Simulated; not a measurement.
# OCH2, PBE0: a self-consistent calculation at fixed positions

Program: an electronic-structure code (development build), plane waves with its own PAW datasets. The system is an isolated atom, molecule or cluster in a periodic box.

## Input

Lengths are in Å, energies in eV and positions fractional. Keys for the starting density, mixing and convergence are left out.

```yaml
crystal:
  lattice:
    - [8.773099, 0.0, 0.0]
    - [0.0, 8.383326, 0.0]
    - [0.0, 0.0, 8.319808]
  atoms:
    - { symbol: O, position: [0.538506468, 0.418070958, 0.421262781] }
    - { symbol: C, position: [0.519217557, 0.522013149, 0.512014523] }
    - { symbol: H, position: [0.399496855, 0.520166817, 0.575198141] }
    - { symbol: H, position: [0.600503145, 0.581929042, 0.578737219] }
kpoints:
  mp_grid: { grid: [1, 1, 1], shift: [0, 0, 0] }
magnetization:
  spin_polarized: false
scf:
  occupations: { method: fermi_dirac, width: 0.0219 }
hamiltonian:
  pseudopotentials: { kind: paw }
  xc: pbe0
basis:
  ecutwfc: 420
```

## Result

- Free energy: -848.3541 eV per cell, -212.0885 eV per atom (its zero depends on the PAW datasets)
- Valence electrons: 12
- k-points at the start of the run: 1
- Spin: not polarised

Electrons near each atom are the smooth valence density's integral over a sphere (radii in Å: O 0.95, C 1.06, H 0.66). The spheres may overlap, only waves up to 11 Å⁻¹ are summed, and the values aren't ionic charges.

| Atom | Electrons |
|---|---|
| O 1 | 6.02 |
| C 2 | 5.27 |
| H 3 | 0.80 |
| H 4 | 0.96 |

Long-wave Fourier components of the smooth valence density, as its integral over the cell times exp(-iG·r), in electrons:

| h k l | d, Å | Re | Im |
|---|---|---|---|
| 1 0 0 | 8.773 | -10.8 | 1.84 |
| 0 1 0 | 8.383 | -10.4 | -1.93 |
| 0 0 1 | 8.320 | -10.4 | -1.76 |
| 1 1 0 | 6.061 | 9.85 | 0.37 |
| 1 -1 0 | 6.061 | 8.93 | -3.39 |
| 1 0 1 | 6.037 | 10.0 | 0.17 |
| 1 0 -1 | 6.037 | 8.75 | -3.33 |
| 0 1 1 | 5.905 | 7.36 | 2.95 |
| 0 1 -1 | 5.905 | 10.7 | 0.18 |
| 1 1 1 | 4.899 | -7.60 | -2.01 |
| 1 1 -1 | 4.899 | -9.51 | 1.56 |
| 1 -1 1 | 4.899 | -9.87 | 1.83 |
| 1 -1 -1 | 4.899 | -5.73 | 3.82 |
| 2 0 0 | 4.386 | 7.98 | -3.11 |

This state isn't known to be the ground state.
